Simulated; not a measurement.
# GdCa7F16, r2SCAN +U: a self-consistent calculation at fixed positions

Program: an electronic-structure code (development build), plane waves with its own PAW datasets. The cell is a crystal's, with a point defect. It was generated, and needn't be a real material.

## Input

Lengths are in Å, energies in eV and positions fractional. Keys for the starting density, mixing and convergence are left out.

```yaml
crystal:
  lattice:
    - [0.0, 5.51408424, 5.51408424]
    - [5.51408424, 0.0, 5.51408424]
    - [5.51408424, 5.51408424, 0.0]
  atoms:
    - { symbol: Gd, position: [0.0, 0.0, 0.0], spin: 7.0 }
    - { symbol: Ca, position: [0.0, 0.0, 0.5] }
    - { symbol: Ca, position: [0.0, 0.5, 0.0] }
    - { symbol: Ca, position: [0.0, 0.5, 0.5] }
    - { symbol: Ca, position: [0.5, 0.0, 0.0] }
    - { symbol: Ca, position: [0.5, 0.0, 0.5] }
    - { symbol: Ca, position: [0.5, 0.5, 0.0] }
    - { symbol: Ca, position: [0.5, 0.5, 0.5] }
    - { symbol: F, position: [0.125358065, 0.125358065, 0.125358065] }
    - { symbol: F, position: [0.125358065, 0.125358065, 0.623925806] }
    - { symbol: F, position: [0.125358065, 0.623925806, 0.125358065] }
    - { symbol: F, position: [0.125, 0.625, 0.625] }
    - { symbol: F, position: [0.623925806, 0.125358065, 0.125358065] }
    - { symbol: F, position: [0.625, 0.125, 0.625] }
    - { symbol: F, position: [0.625, 0.625, 0.125] }
    - { symbol: F, position: [0.625, 0.625, 0.625] }
    - { symbol: F, position: [0.375, 0.375, 0.375] }
    - { symbol: F, position: [0.375, 0.375, 0.875] }
    - { symbol: F, position: [0.375, 0.875, 0.375] }
    - { symbol: F, position: [0.376074194, 0.874641935, 0.874641935] }
    - { symbol: F, position: [0.875, 0.375, 0.375] }
    - { symbol: F, position: [0.874641935, 0.376074194, 0.874641935] }
    - { symbol: F, position: [0.874641935, 0.874641935, 0.376074194] }
    - { symbol: F, position: [0.874641935, 0.874641935, 0.874641935] }
kpoints:
  mp_grid: { grid: [3, 3, 3], shift: [0.0, 0.0, 0.0] }
magnetization:
  spin_polarized: true
scf:
  occupations: { method: fermi_dirac, width: 0.0137 }
hamiltonian:
  pseudopotentials: { kind: paw }
  xc: r2scan
  hubbard:
    projectors: all-electron-ortho-atomic
    sites: [{ species: Gd, l: f, u_eff: 6.8 }]
basis:
  ecutwfc: 500
total_charge: 1
```

## Result

- Free energy: -35117.5388 eV per cell, -1463.2308 eV per atom (its zero depends on the PAW datasets)
- Energy extrapolated to zero smearing: -35117.5388 eV per cell
- Valence electrons: 199
- k-points at the start of the run: 4
- Spin: collinear
- Total spin moment of the cell: about 7.0 μB

Electrons near each atom are the smooth valence density's integral over a sphere (radii in Å: Gd 1.40, Ca 1.40, F 0.96). The spheres may overlap, only waves up to 11 Å⁻¹ are summed, and the values aren't ionic charges. The spin moments are the program's own, from other spheres that don't overlap.

| Atom | Electrons | Spin moment, μB |
|---|---|---|
| Gd 1 | 15.46 | 6.92 |
| Ca 2 | 8.43 | 0.00 |
| Ca 3 | 8.43 | 0.00 |
| Ca 4 | 8.43 | 0.00 |
| Ca 5 | 8.43 | 0.00 |
| Ca 6 | 8.43 | 0.00 |
| Ca 7 | 8.43 | 0.00 |
| Ca 8 | 8.43 | 0.00 |
| F 9 | 6.76 | -0.01 |
| F 10 | 6.76 | -0.01 |
| F 11 | 6.76 | -0.01 |
| F 12 | 6.75 | 0.00 |
| F 13 | 6.76 | -0.01 |
| F 14 | 6.75 | 0.00 |
| F 15 | 6.75 | 0.00 |
| F 16 | 6.75 | 0.00 |
| F 17 | 6.75 | 0.00 |
| F 18 | 6.75 | 0.00 |
| F 19 | 6.75 | 0.00 |
| F 20 | 6.76 | -0.01 |
| F 21 | 6.75 | 0.00 |
| F 22 | 6.76 | -0.01 |
| F 23 | 6.76 | -0.01 |
| F 24 | 6.76 | -0.01 |

Eigenvalues of the Hubbard occupation matrices (spin up; spin down):

- Gd 1 4f: 1.00 1.00 1.00 1.00 1.00 1.00 1.00; 0.00 0.00 0.00 0.00 0.00 0.00 0.01

Long-wave Fourier components of the smooth valence density, as its integral over the cell times exp(-iG·r), in electrons:

| h k l | d, Å | Re | Im |
|---|---|---|---|
| 0 0 1 | 6.367 | 6.60 | 0.00 |
| 0 1 0 | 6.367 | 6.60 | 0.00 |
| 1 0 0 | 6.367 | 6.60 | 0.00 |
| 1 1 1 | 6.367 | 6.60 | 0.00 |
| 0 1 1 | 5.514 | 6.34 | 0.00 |
| 1 0 1 | 5.514 | 6.34 | 0.00 |
| 1 1 0 | 5.514 | 6.34 | 0.00 |
| 0 1 -1 | 3.899 | 5.67 | 0.00 |
| 1 0 -1 | 3.899 | 5.67 | 0.00 |
| 1 1 2 | 3.899 | 5.67 | 0.00 |
| 1 -1 0 | 3.899 | 5.67 | 0.00 |
| 1 2 1 | 3.899 | 5.67 | 0.00 |
| 2 1 1 | 3.899 | 5.67 | 0.00 |
| 0 1 2 | 3.325 | 5.17 | 0.00 |

This state isn't known to be the ground state.
